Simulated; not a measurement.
# S8N4Au2P2, LDA: a self-consistent calculation at fixed positions

Program: an electronic-structure code (development build), plane waves with its own PAW datasets. The cell is a known structure type with other elements put in, at an estimated volume. It was generated, and needn't be a real material.

## Input

Lengths are in Å, energies in eV and positions fractional. Keys for the starting density, mixing and convergence are left out.

```yaml
crystal:
  lattice:
    - [5.912363, 0.0, 0.0]
    - [0.0, 6.104591, 0.0]
    - [-0.563556, 0.0, 8.396087]
  atoms:
    - { symbol: S, position: [0.8824, 0.4914, 0.2306] }
    - { symbol: S, position: [0.1176, 0.9914, 0.7694] }
    - { symbol: S, position: [0.1176, 0.5086, 0.7694] }
    - { symbol: S, position: [0.8824, 0.0086, 0.2306] }
    - { symbol: "N", position: [0.4242, 0.25, 0.15382] }
    - { symbol: "N", position: [0.5758, 0.75, 0.84618] }
    - { symbol: S, position: [0.302, 0.25, 0.5111] }
    - { symbol: S, position: [0.698, 0.75, 0.4889] }
    - { symbol: Au, position: [0.0, 0.5, 0.0] }
    - { symbol: Au, position: [0.0, 0.0, 0.0] }
    - { symbol: P, position: [0.2843, 0.25, 0.7296] }
    - { symbol: P, position: [0.7157, 0.75, 0.2704] }
    - { symbol: "N", position: [0.7896, 0.25, 0.54139] }
    - { symbol: "N", position: [0.2104, 0.75, 0.45861] }
    - { symbol: S, position: [0.5623, 0.25, 0.8456] }
    - { symbol: S, position: [0.4377, 0.75, 0.1544] }
kpoints:
  mp_grid: { grid: [3, 3, 2], shift: [0.0, 0.0, 0.0] }
magnetization:
  spin_polarized: false
scf:
  occupations: { method: fermi_dirac }
  lower_state_search: "off"
hamiltonian:
  pseudopotentials: { kind: paw }
  xc: lda
basis:
  ecutwfc: 420
```

## Result

- Free energy: -35602.9843 eV per cell, -2225.1865 eV per atom (its zero depends on the PAW datasets)
- Energy extrapolated to zero smearing: -35602.6535 eV per cell
- Valence electrons: 116
- k-points at the start of the run: 8
- Spin: not polarised

Electrons near each atom are the smooth valence density's integral over a sphere (radii in Å: S 1.32, N 1.02, Au 1.40, P 1.39). The spheres may overlap, only waves up to 11 Å⁻¹ are summed, and the values aren't ionic charges.

| Atom | Electrons |
|---|---|
| S 1 | 5.84 |
| S 2 | 5.84 |
| S 3 | 5.84 |
| S 4 | 5.84 |
| N 5 | 4.06 |
| N 6 | 4.06 |
| S 7 | 5.42 |
| S 8 | 5.42 |
| Au 9 | 18.27 |
| Au 10 | 18.27 |
| P 11 | 6.86 |
| P 12 | 6.86 |
| N 13 | 4.04 |
| N 14 | 4.04 |
| S 15 | 5.40 |
| S 16 | 5.40 |

Long-wave Fourier components of the smooth valence density, as the integral over the cell of the density times exp(-iG·r), in electrons:

| h k l | d, Å | Re | Im |
|---|---|---|---|
| 0 0 1 | 8.396 | 28.4 | 0.00 |
| 1 0 0 | 5.899 | 27.8 | 0.00 |
| 1 0 -1 | 4.987 | 14.3 | 0.00 |
| 0 1 1 | 4.938 | 8.61 | 0.00 |
| 0 1 -1 | 4.938 | -8.61 | 0.00 |
| 1 0 1 | 4.682 | 34.3 | 0.00 |
| 1 1 0 | 4.242 | -5.38 | 0.00 |
| 1 -1 0 | 4.242 | 5.38 | 0.00 |
| 0 0 2 | 4.198 | 17.7 | 0.00 |
| 1 1 -1 | 3.862 | 0.83 | 0.00 |
| 1 -1 -1 | 3.862 | -0.83 | 0.00 |
| 1 1 1 | 3.715 | -1.30 | 0.00 |
| 1 -1 1 | 3.715 | 1.30 | 0.00 |
| 1 0 -2 | 3.534 | 23.9 | 0.00 |

This state isn't known to be the ground state.
